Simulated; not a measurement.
# Ge2Ta2Y2, PBE: a self-consistent calculation at fixed positions

Program: an electronic-structure code (development build), plane waves with its own PAW datasets. The cell is a known structure type with other elements put in, then strained and with its atoms displaced. It was generated, and needn't be a real material.

## Input

Lengths are in Å, energies in eV and positions fractional. Keys for the starting density, mixing and convergence are left out.

```yaml
crystal:
  lattice:
    - [-0.069893, 4.007655, 0.112667]
    - [4.099792, -0.069893, -0.020488]
    - [2.053552, 1.756597, -7.673793]
  atoms:
    - { symbol: Ge, position: [0.153145, 0.158617, 0.721893] }
    - { symbol: Ge, position: [0.860639, 0.857925, 0.282252] }
    - { symbol: Ta, position: [0.479694, 0.989104, 0.01726] }
    - { symbol: Ta, position: [0.992141, 0.505107, 0.999938] }
    - { symbol: "Y", position: [0.34044, 0.340037, 0.341023] }
    - { symbol: "Y", position: [0.664419, 0.661484, 0.658754] }
kpoints:
  mp_grid: { grid: [5, 5, 3], shift: [0.0, 0.5, 0.5] }
magnetization:
  spin_polarized: false
scf:
  occupations: { method: fermi_dirac }
  lower_state_search: "off"
hamiltonian:
  pseudopotentials: { kind: paw }
  xc: pbe
basis:
  ecutwfc: 420
```

## Result

- Free energy: -36154.7497 eV per cell, -6025.7916 eV per atom (its zero depends on the PAW datasets)
- Energy extrapolated to zero smearing: -36154.6581 eV per cell
- Valence electrons: 76
- k-points at the start of the run: 38
- Spin: not polarised

Electrons near each atom are the smooth valence density's integral over a sphere (radii in Å: Ge 1.40, Ta 1.40, Y 1.40). The spheres may overlap, only waves up to 11 Å⁻¹ are summed, and the values aren't ionic charges.

| Atom | Electrons |
|---|---|
| Ge 1 | 13.11 |
| Ge 2 | 13.17 |
| Ta 3 | 11.16 |
| Ta 4 | 11.16 |
| Y 5 | 8.98 |
| Y 6 | 8.96 |

Long-wave Fourier components of the smooth valence density, as its integral over the cell times exp(-iG·r), in electrons:

| h k l | d, Å | Re | Im |
|---|---|---|---|
| 0 0 1 | 7.711 | 7.77 | -1.20 |
| 0 1 1 | 3.969 | 9.33 | -1.01 |
| 0 1 0 | 3.952 | 5.57 | 0.21 |
| 1 0 0 | 3.926 | 6.24 | -1.14 |
| 0 0 2 | 3.855 | -9.46 | -1.30 |
| 1 0 1 | 3.822 | 8.72 | -0.50 |
| 1 0 -1 | 3.246 | -6.58 | -0.99 |
| 0 1 2 | 3.218 | -5.87 | 0.47 |
| 0 1 -1 | 3.191 | -7.12 | 2.13 |
| 1 0 2 | 3.076 | -6.16 | 1.98 |
| 1 -1 0 | 2.913 | 16.7 | -0.82 |
| 1 1 1 | 2.815 | 16.1 | -2.84 |
| 1 -1 -1 | 2.768 | -19.9 | -1.47 |
| 1 -1 1 | 2.684 | -20.0 | -0.13 |

This state isn't known to be the ground state.
